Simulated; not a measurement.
# BO4GeLi, PBE: a self-consistent calculation at fixed positions

Program: an electronic-structure code (development build), plane waves with its own PAW datasets. The cell matches entry 4001743 of the Crystallography Open Database, at 0.970 times its volume per atom.

## Input

Lengths are in Å, energies in eV and positions fractional. Keys for the starting density, mixing and convergence are left out.

```yaml
crystal:
  lattice:
    - [0.0, 4.456531, 0.0]
    - [4.456531, 0.0, 0.0]
    - [2.228266, 2.228266, -3.415955]
  atoms:
    - { symbol: B, position: [0.75, 0.25, 0.5] }
    - { symbol: O, position: [0.4177, 0.3012, 0.7358] }
    - { symbol: O, position: [0.6988, 0.1535, 0.2642] }
    - { symbol: O, position: [0.8465, 0.963, 0.7358] }
    - { symbol: O, position: [0.037, 0.5823, 0.2642] }
    - { symbol: Ge, position: [0.0, 0.0, 0.0] }
    - { symbol: Li, position: [0.5, 0.5, 0.0] }
kpoints:
  mp_grid: { grid: [5, 5, 5], shift: [0.0, 0.0, 0.5] }
magnetization:
  spin_polarized: false
scf:
  occupations: { method: fermi_dirac, width: 0.0423 }
  lower_state_search: "off"
hamiltonian:
  pseudopotentials: { kind: paw }
  xc: pbe
basis:
  ecutwfc: 420
```

## Result

- Free energy: -6929.8488 eV per cell, -989.9784 eV per atom (its zero depends on the PAW datasets)
- Energy extrapolated to zero smearing: -6929.8488 eV per cell
- Valence electrons: 44
- k-points at the start of the run: 21
- Spin: not polarised

Electrons near each atom are the smooth valence density's integral over a sphere (radii in Å: B 1.15, O 0.95, Ge 1.40, Li 1.40). The spheres may overlap, only waves up to 11 Å⁻¹ are summed, and the values aren't ionic charges.

| Atom | Electrons |
|---|---|
| B 1 | 5.23 |
| O 2 | 5.94 |
| O 3 | 5.94 |
| O 4 | 5.94 |
| O 5 | 5.94 |
| Ge 6 | 15.24 |
| Li 7 | 3.57 |

Long-wave Fourier components of the smooth valence density, as its integral over the cell times exp(-iG·r), in electrons:

| h k l | d, Å | Re | Im |
|---|---|---|---|
| 0 1 0 | 3.733 | 10.2 | -6.77 |
| 0 1 1 | 3.733 | 10.2 | 6.77 |
| 1 0 0 | 3.733 | 10.2 | 6.77 |
| 1 0 1 | 3.733 | 10.2 | -6.77 |
| 0 0 1 | 3.416 | 8.99 | 0.00 |
| 1 -1 0 | 3.151 | 8.33 | 0.00 |
| 1 1 1 | 3.151 | 8.33 | 0.00 |
| 1 1 0 | 2.316 | 10.6 | 12.5 |
| 1 1 2 | 2.316 | 10.6 | -12.5 |
| 1 -1 1 | 2.316 | 10.6 | 12.5 |
| 1 -1 -1 | 2.316 | 10.6 | -12.5 |
| 0 2 1 | 2.228 | 0.18 | 0.00 |
| 2 0 1 | 2.228 | 0.18 | 0.00 |
| 0 1 2 | 2.028 | 4.56 | 2.28 |

This state isn't known to be the ground state.
